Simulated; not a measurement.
# Ge2F6, r2SCAN: a self-consistent calculation at fixed positions

Program: an electronic-structure code (development build), plane waves with its own PAW datasets. The cell is a known structure type with other elements put in, at an estimated volume. It was generated, and needn't be a real material.

## Input

Lengths are in Å, energies in eV and positions fractional. Keys for the starting density, mixing and convergence are left out.

```yaml
crystal:
  lattice:
    - [5.074014, 0.0, 0.0]
    - [-2.537007, 4.394225, 0.0]
    - [-2.537007, 1.464742, 4.383575]
  atoms:
    - { symbol: Ge, position: [0.0, 0.0, 0.0] }
    - { symbol: Ge, position: [0.5, 0.5, 0.5] }
    - { symbol: F, position: [0.1424, 0.6425, 0.2499] }
    - { symbol: F, position: [0.3575, 0.25, 0.2499] }
    - { symbol: F, position: [0.75, 0.8576, 0.2499] }
    - { symbol: F, position: [0.8576, 0.3575, 0.7501] }
    - { symbol: F, position: [0.6425, 0.75, 0.7501] }
    - { symbol: F, position: [0.25, 0.1424, 0.7501] }
kpoints:
  mp_grid: { grid: [4, 4, 4], shift: [0.0, 0.0, 0.5] }
magnetization:
  spin_polarized: false
scf:
  occupations: { method: methfessel_paxton, width: 0.0182 }
  lower_state_search: "off"
hamiltonian:
  pseudopotentials: { kind: paw }
  xc: r2scan
basis:
  ecutwfc: 500
```

## Result

- Free energy: -13463.8763 eV per cell, -1682.9845 eV per atom (its zero depends on the PAW datasets)
- Energy extrapolated to zero smearing: -13463.8763 eV per cell
- Valence electrons: 70
- k-points at the start of the run: 12
- Spin: not polarised

Electrons near each atom are the smooth valence density's integral over a sphere (radii in Å: Ge 1.40, F 0.96). The spheres may overlap, only waves up to 11 Å⁻¹ are summed, and the values aren't ionic charges.

| Atom | Electrons |
|---|---|
| Ge 1 | 13.95 |
| Ge 2 | 13.94 |
| F 3 | 6.80 |
| F 4 | 6.80 |
| F 5 | 6.80 |
| F 6 | 6.80 |
| F 7 | 6.80 |
| F 8 | 6.80 |

Long-wave Fourier components of the smooth valence density, as its integral over the cell times exp(-iG·r), in electrons:

| h k l | d, Å | Re | Im |
|---|---|---|---|
| 0 0 1 | 4.384 | 0.02 | 0.00 |
| 0 1 1 | 3.654 | 27.4 | 0.00 |
| 1 0 -1 | 3.654 | 27.4 | 0.00 |
| 1 -1 0 | 3.654 | 27.4 | 0.00 |
| 0 1 -1 | 2.632 | 12.0 | 0.00 |
| 1 0 1 | 2.632 | 12.0 | 0.00 |
| 1 -1 -2 | 2.632 | 12.0 | 0.00 |
| 1 1 0 | 2.537 | 4.04 | 0.00 |
| 1 -2 -1 | 2.537 | 4.04 | 0.00 |
| 2 -1 -1 | 2.537 | 4.04 | 0.00 |
| 1 -2 -2 | 2.196 | -19.6 | 0.00 |
| 1 1 1 | 2.196 | 19.5 | 0.00 |
| 1 1 -1 | 2.196 | -19.6 | 0.00 |
| 1 -2 0 | 2.196 | 19.5 | 0.00 |

This state isn't known to be the ground state.
